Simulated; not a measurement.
# Gd2Pd2Rb2O6, PBE +U: a self-consistent calculation at fixed positions

Program: an electronic-structure code (development build), plane waves with its own PAW datasets. The cell is a slab in vacuum. It was generated, and needn't be a real material.

## Input

Lengths are in Å, energies in eV and positions fractional. Keys for the starting density, mixing and convergence are left out.

```yaml
crystal:
  lattice:
    - [8.245843, 0.0, 0.0]
    - [1.352979, 8.891396, 0.0]
    - [0.0, 0.0, 19.12437288]
  atoms:
    - { symbol: Gd, position: [0.943928, 0.739039, 0.45177308], spin: 7.0 }
    - { symbol: Gd, position: [0.091574, 0.323377, 0.44445902], spin: 7.0 }
    - { symbol: Pd, position: [0.37484, 0.236756, 0.55554098], spin: 1.0 }
    - { symbol: Pd, position: [0.831304, 0.096246, 0.4740503], spin: 1.0 }
    - { symbol: Rb, position: [0.664625, 0.454869, 0.51507758] }
    - { symbol: Rb, position: [0.537153, 0.883141, 0.51137276] }
    - { symbol: O, position: [0.991794, 0.539294, 0.52997316] }
    - { symbol: O, position: [0.213293, 0.793294, 0.49770633] }
    - { symbol: O, position: [0.934845, 0.229408, 0.53799786] }
    - { symbol: O, position: [0.26685, 0.111159, 0.49325127] }
    - { symbol: O, position: [0.868084, 0.927534, 0.54668107] }
    - { symbol: O, position: [0.336155, 0.412361, 0.48397135] }
kpoints:
  mp_grid: { grid: [3, 2, 1], shift: [0.5, 0.0, 0.0] }
magnetization:
  spin_polarized: true
scf:
  occupations: { method: fermi_dirac }
hamiltonian:
  pseudopotentials: { kind: paw }
  xc: pbe
  hubbard:
    sites: [{ species: Gd, l: f, u_eff: 4.13 }]
    projectors: all-electron-ortho-atomic
efield:
  axis: 3
  dipole_correction: true
  amplitude: -0.051
basis:
  ecutwfc: 420
```

## Result

- Free energy: -42539.5548 eV per cell, -3544.9629 eV per atom (its zero depends on the PAW datasets)
- Energy extrapolated to zero smearing: -42539.4140 eV per cell
- Valence electrons: 126
- k-points at the start of the run: 4
- Spin: collinear
- Total spin moment of the cell: about 14.0 μB

Electrons near each atom are the smooth valence density's integral over a sphere (radii in Å: Gd 1.40, Pd 1.40, Rb 1.40, O 0.95). The spheres may overlap, only waves up to 11 Å⁻¹ are summed, and the values aren't ionic charges. The spin moments are the program's own, from other spheres that don't overlap.

| Atom | Electrons | Spin moment, μB |
|---|---|---|
| Gd 1 | 15.61 | 6.94 |
| Gd 2 | 15.59 | 6.92 |
| Pd 3 | 17.20 | 0.02 |
| Pd 4 | 17.25 | 0.08 |
| Rb 5 | 7.47 | 0.01 |
| Rb 6 | 7.47 | 0.01 |
| O 7 | 5.43 | -0.19 |
| O 8 | 5.28 | -0.90 |
| O 9 | 5.45 | 0.07 |
| O 10 | 5.49 | -0.04 |
| O 11 | 5.41 | -0.04 |
| O 12 | 5.46 | -0.04 |

Long-wave Fourier components of the smooth valence density, as its integral over the cell times exp(-iG·r), in electrons:

| h k l | d, Å | Re | Im |
|---|---|---|---|
| 0 0 1 | 19.124 | -121 | -3.07 |
| 0 0 2 | 9.562 | 105 | 5.41 |
| 0 1 0 | 8.891 | 6.69 | -24.8 |
| 1 0 0 | 8.152 | 26.9 | -1.74 |
| 0 1 1 | 8.063 | -3.00 | 24.9 |
| 0 1 -1 | 8.063 | -10.5 | 21.7 |
| 1 0 1 | 7.499 | -23.7 | -9.66 |
| 1 0 -1 | 7.499 | -26.9 | 12.3 |
| 1 1 0 | 6.517 | -17.6 | 18.8 |
| 0 1 2 | 6.511 | 0.08 | -21.7 |
| 0 1 -2 | 6.511 | 13.7 | -16.3 |
| 0 0 3 | 6.375 | -83.7 | -6.72 |
| 1 0 2 | 6.204 | 18.0 | 19.7 |
| 1 0 -2 | 6.204 | 23.8 | -20.1 |

This state isn't known to be the ground state.
